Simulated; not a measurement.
# Ce2Os4, HSE06: a self-consistent calculation at fixed positions

Program: an electronic-structure code (development build), plane waves with its own PAW datasets. The cell is strained, with displaced atoms. It was generated, and needn't be a real material.

## Input

Lengths are in Å, energies in eV and positions fractional. Keys for the starting density, mixing and convergence are left out.

```yaml
crystal:
  lattice:
    - [0.019656, 3.78241, 3.83628]
    - [3.793715, 0.023088, 3.832848]
    - [3.795173, 3.780436, 0.02163]
  atoms:
    - { symbol: Ce, position: [0.005485, 0.003328, 0.999373] }
    - { symbol: Ce, position: [0.253699, 0.254862, 0.243645] }
    - { symbol: Os, position: [0.630253, 0.622806, 0.632207] }
    - { symbol: Os, position: [0.124154, 0.613269, 0.630935] }
    - { symbol: Os, position: [0.612694, 0.622461, 0.144181] }
    - { symbol: Os, position: [0.6315, 0.119291, 0.627696] }
kpoints:
  mp_grid: { grid: [3, 3, 3], shift: [0, 0, 0] }
magnetization:
  spin_polarized: false
scf:
  occupations: { method: fermi_dirac }
hamiltonian:
  pseudopotentials: { kind: paw }
  xc: hse06
basis:
  ecutwfc: 420
```

## Result

The hybrid ran on the mesh above. Its free energy and density were then corrected to a 4×4×4 mesh, by adding the change that a PBE run showed between the two meshes.

- Free energy: -58701.3798 eV per cell, -9783.5633 eV per atom (its zero depends on the PAW datasets)
- Valence electrons: 88
- k-points at the start of the run: 14
- Spin: not polarised

Electrons near each atom are the smooth valence density's integral over a sphere (radii in Å: Ce 1.40, Os 1.40). The spheres may overlap, only waves up to 11 Å⁻¹ are summed, and the values aren't ionic charges.

| Atom | Electrons |
|---|---|
| Ce 1 | 9.39 |
| Ce 2 | 9.39 |
| Os 3 | 15.03 |
| Os 4 | 15.04 |
| Os 5 | 15.04 |
| Os 6 | 15.03 |

Long-wave Fourier components of the smooth valence density, as the integral over the cell of the density times exp(-iG·r), in electrons:

| h k l | d, Å | Re | Im |
|---|---|---|---|
| 1 1 1 | 4.404 | -9.21 | -10.7 |
| 1 0 0 | 4.374 | -9.92 | 9.51 |
| 0 0 1 | 4.371 | -9.70 | 9.70 |
| 0 1 0 | 4.368 | -10.6 | 9.04 |
| 0 1 1 | 3.784 | 1.01 | -0.22 |
| 1 0 1 | 3.770 | -0.68 | -0.27 |
| 1 2 1 | 2.696 | 6.94 | 0.72 |
| 2 1 1 | 2.693 | 6.98 | -0.13 |
| 1 0 -1 | 2.683 | 7.08 | -2.42 |
| 1 1 2 | 2.678 | 7.02 | 1.76 |
| 0 1 -1 | 2.676 | 6.89 | -0.53 |
| 1 -1 0 | 2.663 | 6.82 | 1.26 |
| 2 2 1 | 2.309 | 11.1 | -12.1 |
| 2 1 0 | 2.301 | 10.5 | 12.3 |

This state isn't known to be the ground state. Spin polarisation was switched off, and a magnetic state may lie much lower.
